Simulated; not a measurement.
# Ag2Cd4Ga2S8, PBE: a self-consistent calculation at fixed positions

Program: an electronic-structure code (development build), plane waves with its own PAW datasets. The cell is a slab in vacuum. It was generated, and needn't be a real material.

## Input

Lengths are in Å, energies in eV and positions fractional. Keys for the starting density, mixing and convergence are left out.

```yaml
crystal:
  lattice:
    - [8.283144, 0.0, 0.0]
    - [-0.044048, -6.6097, 0.0]
    - [0.0, 0.0, 21.85649178]
  atoms:
    - { symbol: Ag, position: [0.026199, 0.468865, 0.44763738] }
    - { symbol: Ag, position: [0.488943, 0.012632, 0.54215088] }
    - { symbol: Cd, position: [0.25168, 0.535295, 0.6037433] }
    - { symbol: Cd, position: [0.243717, 0.002889, 0.38890047] }
    - { symbol: Cd, position: [0.755056, 0.476723, 0.61032016] }
    - { symbol: Cd, position: [0.78711, 0.97899, 0.38962048] }
    - { symbol: Ga, position: [0.501456, 0.502947, 0.44309732] }
    - { symbol: Ga, position: [0.985741, 0.995473, 0.55486846] }
    - { symbol: S, position: [0.291049, 0.356085, 0.3962567] }
    - { symbol: S, position: [0.222428, 0.906231, 0.60531171] }
    - { symbol: S, position: [0.746017, 0.36566, 0.40120386] }
    - { symbol: S, position: [0.735346, 0.872816, 0.61109953] }
    - { symbol: S, position: [0.009362, 0.378346, 0.54957872] }
    - { symbol: S, position: [0.5215, 0.917328, 0.44385346] }
    - { symbol: S, position: [0.518165, 0.410739, 0.54259605] }
    - { symbol: S, position: [0.970493, 0.882481, 0.45513618] }
kpoints:
  mp_grid: { grid: [2, 3, 1], shift: [0.5, 0.0, 0.0] }
magnetization:
  spin_polarized: false
scf:
  occupations: { method: gaussian, width: 0.0978 }
  lower_state_search: "off"
hamiltonian:
  pseudopotentials: { kind: paw }
  xc: pbe
efield:
  axis: 3
  dipole_correction: true
  amplitude: 0.271
basis:
  ecutwfc: 420
```

## Result

- Free energy: -62984.0602 eV per cell, -3936.5038 eV per atom (its zero depends on the PAW datasets)
- Energy extrapolated to zero smearing: -62984.0602 eV per cell
- Valence electrons: 192
- k-points at the start of the run: 3
- Spin: not polarised

Electrons near each atom are the smooth valence density's integral over a sphere (radii in Å: Ag 1.40, Cd 1.40, Ga 1.40, S 1.32). The spheres may overlap, only waves up to 11 Å⁻¹ are summed, and the values aren't ionic charges.

| Atom | Electrons |
|---|---|
| Ag 1 | 18.08 |
| Ag 2 | 18.08 |
| Cd 3 | 18.64 |
| Cd 4 | 18.64 |
| Cd 5 | 18.62 |
| Cd 6 | 18.87 |
| Ga 7 | 12.06 |
| Ga 8 | 11.95 |
| S 9 | 5.39 |
| S 10 | 5.26 |
| S 11 | 5.24 |
| S 12 | 5.15 |
| S 13 | 5.37 |
| S 14 | 5.34 |
| S 15 | 5.35 |
| S 16 | 5.46 |

Long-wave Fourier components of the smooth valence density, as the integral over the cell of the density times exp(-iG·r), in electrons:

| h k l | d, Å | Re | Im |
|---|---|---|---|
| 0 0 1 | 21.857 | -163 | -2.06 |
| 0 0 2 | 10.928 | 89.3 | 2.99 |
| 1 0 0 | 8.283 | 4.04 | -1.11 |
| 1 0 1 | 7.745 | -4.41 | -1.58 |
| 1 0 -1 | 7.745 | -1.17 | 4.55 |
| 0 0 3 | 7.285 | -4.44 | -2.32 |
| 0 1 0 | 6.610 | 2.21 | -2.44 |
| 1 0 2 | 6.601 | 1.35 | 3.36 |
| 1 0 -2 | 6.601 | -2.10 | -7.74 |
| 0 1 1 | 6.327 | -6.89 | -19.7 |
| 0 1 -1 | 6.327 | 4.15 | 25.3 |
| 0 1 2 | 5.656 | 7.16 | 26.2 |
| 0 1 -2 | 5.656 | -7.76 | -33.5 |
| 1 0 3 | 5.471 | 4.01 | -4.78 |

This state isn't known to be the ground state.
